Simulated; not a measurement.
# Pd2TbSi2, PBE: a self-consistent calculation at fixed positions

Program: an electronic-structure code (development build), plane waves with its own PAW datasets. The cell is a known structure type with other elements put in, then strained and with its atoms displaced. It was generated, and needn't be a real material.

## Input

Lengths are in Å, energies in eV and positions fractional. Keys for the starting density, mixing and convergence are left out.

```yaml
crystal:
  lattice:
    - [-0.028447, 4.162847, 0.052806]
    - [4.139061, -0.028447, 0.013632]
    - [2.038507, 2.002125, -5.02826]
  atoms:
    - { symbol: Pd, position: [0.66069, 0.27421, 0.530013] }
    - { symbol: Pd, position: [0.172809, 0.770653, 0.5645] }
    - { symbol: Tb, position: [0.040966, 0.079866, 0.003323] }
    - { symbol: Si, position: [0.419205, 0.358276, 0.251726] }
    - { symbol: Si, position: [0.605412, 0.632488, 0.773126] }
kpoints:
  mp_grid: { grid: [5, 5, 4], shift: [0.5, 0.0, 0.5] }
magnetization:
  spin_polarized: false
scf:
  occupations: { method: fermi_dirac }
  lower_state_search: "off"
hamiltonian:
  pseudopotentials: { kind: paw }
  xc: pbe
basis:
  ecutwfc: 420
```

## Result

- Free energy: -25159.0192 eV per cell, -5031.8038 eV per atom (its zero depends on the PAW datasets)
- Energy extrapolated to zero smearing: -25158.5869 eV per cell
- Valence electrons: 63
- k-points at the start of the run: 50
- Spin: not polarised

Electrons near each atom are the smooth valence density's integral over a sphere (radii in Å: Pd 1.40, Tb 1.40, Si 1.40). The spheres may overlap, only waves up to 11 Å⁻¹ are summed, and the values aren't ionic charges.

| Atom | Electrons |
|---|---|
| Pd 1 | 17.70 |
| Pd 2 | 17.61 |
| Tb 3 | 16.90 |
| Si 4 | 3.85 |
| Si 5 | 3.94 |

Long-wave Fourier components of the smooth valence density, as its integral over the cell times exp(-iG·r), in electrons:

| h k l | d, Å | Re | Im |
|---|---|---|---|
| 0 0 1 | 5.060 | -13.2 | 8.56 |
| 1 0 0 | 3.884 | 9.27 | -3.82 |
| 0 1 0 | 3.840 | 9.24 | -6.66 |
| 0 1 1 | 3.822 | 6.43 | -5.59 |
| 1 0 1 | 3.815 | 14.8 | -2.52 |
| 1 -1 0 | 2.955 | -4.96 | -11.7 |
| 1 1 1 | 2.914 | -12.5 | -10.2 |
| 1 0 -1 | 2.654 | 9.84 | -3.58 |
| 0 1 -1 | 2.624 | 12.6 | -4.31 |
| 0 1 2 | 2.606 | 12.6 | -8.28 |
| 1 0 2 | 2.588 | 5.53 | -2.93 |
| 1 -1 -1 | 2.567 | 21.7 | 19.2 |
| 1 1 0 | 2.551 | 26.1 | 0.55 |
| 1 -1 1 | 2.537 | 28.0 | 9.44 |

This state isn't known to be the ground state.
